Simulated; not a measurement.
# P2Ir2Ba, r2SCAN with spin-orbit coupling: a self-consistent calculation at fixed positions

Program: an electronic-structure code (development build), plane waves with its own PAW datasets. The cell matches entry 1531850 of the Crystallography Open Database, at 1.046 times its volume per atom.

## Input

Lengths are in Å, energies in eV and positions fractional. Keys for the starting density, mixing and convergence are left out.

```yaml
crystal:
  lattice:
    - [0.0, 4.005755, 0.0]
    - [4.005755, 0.0, 0.0]
    - [2.002878, 2.002878, -6.381191]
  atoms:
    - { symbol: P, position: [0.3523, 0.3523, 0.2954] }
    - { symbol: P, position: [0.6477, 0.6477, 0.7046] }
    - { symbol: Ir, position: [0.75, 0.25, 0.5], spin: 1, spin_axis: [0.28688, 0.28688, -0.914] }
    - { symbol: Ir, position: [0.25, 0.75, 0.5], spin: 1, spin_axis: [0.28688, 0.28688, -0.914] }
    - { symbol: Ba, position: [0.0, 0.0, 0.0] }
kpoints:
  mp_grid: { grid: [5, 5, 3], shift: [0.5, 0.5, 0.0] }
magnetization:
  noncollinear: true
  spin_orbit: true
scf:
  occupations: { method: fermi_dirac }
hamiltonian:
  pseudopotentials: { kind: paw_fr }
  xc: r2scan
basis:
  ecutwfc: 500
```

## Result

- Free energy: -31321.5052 eV per cell, -6264.3010 eV per atom (its zero depends on the PAW datasets)
- Energy extrapolated to zero smearing: -31321.4666 eV per cell
- Valence electrons: 54
- k-points at the start of the run: 24
- Spin: spinor wavefunctions, with every site's spin moment under 0.01 μB

Electrons near each atom are the smooth valence density's integral over a sphere (radii in Å: P 1.39, Ir 1.40, Ba 1.40). The spheres may overlap, only waves up to 11 Å⁻¹ are summed, and the values aren't ionic charges.

| Atom | Electrons |
|---|---|
| P 1 | 5.02 |
| P 2 | 5.02 |
| Ir 3 | 16.24 |
| Ir 4 | 16.24 |
| Ba 5 | 7.37 |

Long-wave Fourier components of the smooth valence density, as its integral over the cell times exp(-iG·r), in electrons:

| h k l | d, Å | Re | Im |
|---|---|---|---|
| 0 0 1 | 6.381 | -24.6 | 0.00 |
| 0 1 1 | 3.822 | 1.66 | 0.00 |
| 1 0 1 | 3.822 | 1.66 | 0.00 |
| 0 1 0 | 3.822 | 1.66 | 0.00 |
| 1 0 0 | 3.822 | 1.66 | 0.00 |
| 0 0 2 | 3.191 | 21.2 | 0.00 |
| 0 1 2 | 2.916 | 6.19 | 0.00 |
| 1 0 2 | 2.916 | 6.19 | 0.00 |
| 0 1 -1 | 2.916 | 6.19 | 0.00 |
| 1 0 -1 | 2.916 | 6.19 | 0.00 |
| 1 -1 0 | 2.833 | -12.6 | 0.00 |
| 1 1 1 | 2.833 | -12.7 | 0.00 |
| 1 1 2 | 2.589 | 18.8 | 0.00 |
| 1 -1 1 | 2.589 | 18.8 | 0.00 |

This state isn't known to be the ground state.
